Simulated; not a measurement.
# SmSi2Ir2, RPBE +U with spin-orbit coupling: a self-consistent calculation at fixed positions

Program: an electronic-structure code (development build), plane waves with its own PAW datasets. The cell is a known structure type with other elements put in, then strained and with its atoms displaced. It was generated, and needn't be a real material.

## Input

Lengths are in Å, energies in eV and positions fractional. Keys for the starting density, mixing and convergence are left out.

```yaml
crystal:
  lattice:
    - [-0.090298, 4.243844, 0.029436]
    - [4.301171, -0.090298, 0.001034]
    - [2.104239, 2.042686, -4.955813]
  atoms:
    - { symbol: Sm, position: [0.955267, 0.960782, 0.030863] }
    - { symbol: Si, position: [0.439906, 0.401762, 0.214851] }
    - { symbol: Si, position: [0.604746, 0.584978, 0.815292] }
    - { symbol: Ir, position: [0.769766, 0.30874, 0.471902] }
    - { symbol: Ir, position: [0.221294, 0.740883, 0.481901] }
kpoints:
  mp_grid: { grid: [5, 5, 4], shift: [0.5, 0.5, 0.5] }
magnetization:
  noncollinear: true
  spin_orbit: true
scf:
  occupations: { method: fermi_dirac }
hamiltonian:
  pseudopotentials: { kind: paw_fr }
  xc: rpbe
  hubbard:
    projectors: all-electron-ortho-atomic
    sites: [{ species: Ir, l: d, u_eff: 7.76 }]
basis:
  ecutwfc: 420
```

## Result

- Free energy: -33489.7726 eV per cell, -6697.9545 eV per atom (its zero depends on the PAW datasets)
- Energy extrapolated to zero smearing: -33489.5790 eV per cell
- Valence electrons: 58
- k-points at the start of the run: 50
- Spin: spinor wavefunctions, with every site's spin moment under 0.01 μB

Electrons near each atom are the smooth valence density's integral over a sphere (radii in Å: Sm 1.40, Si 1.40, Ir 1.40). The spheres may overlap, only waves up to 11 Å⁻¹ are summed, and the values aren't ionic charges.

| Atom | Electrons |
|---|---|
| Sm 1 | 13.67 |
| Si 2 | 4.09 |
| Si 3 | 3.68 |
| Ir 4 | 16.19 |
| Ir 5 | 16.11 |

Eigenvalues of the Hubbard occupation matrices (spin and orbital together):

- Ir 4 5d: 0.66 0.66 0.83 0.83 0.86 0.86 0.90 0.90 0.92 0.92
- Ir 5 5d: 0.62 0.62 0.84 0.84 0.86 0.86 0.91 0.91 0.92 0.92

Long-wave Fourier components of the smooth valence density, as its integral over the cell times exp(-iG·r), in electrons:

| h k l | d, Å | Re | Im |
|---|---|---|---|
| 0 0 1 | 4.971 | -13.9 | -6.60 |
| 0 1 0 | 3.947 | 2.00 | 3.35 |
| 0 1 1 | 3.944 | 12.3 | 0.70 |
| 1 0 0 | 3.920 | 10.8 | 3.61 |
| 1 0 1 | 3.881 | 5.02 | 1.09 |
| 1 -1 0 | 3.085 | -9.20 | -3.95 |
| 1 1 1 | 2.957 | -8.79 | 2.02 |
| 1 -1 -1 | 2.632 | 25.3 | 2.35 |
| 1 0 -1 | 2.629 | 3.59 | 3.79 |
| 0 1 -1 | 2.626 | 10.9 | 1.96 |
| 0 1 2 | 2.623 | 5.14 | -1.45 |
| 1 -1 1 | 2.610 | 23.9 | 4.29 |
| 1 0 2 | 2.594 | 9.05 | -0.39 |
| 1 1 0 | 2.553 | 22.3 | 1.59 |

This state isn't known to be the ground state. An open f shell has many self-consistent states, and a run often ends in a higher one.
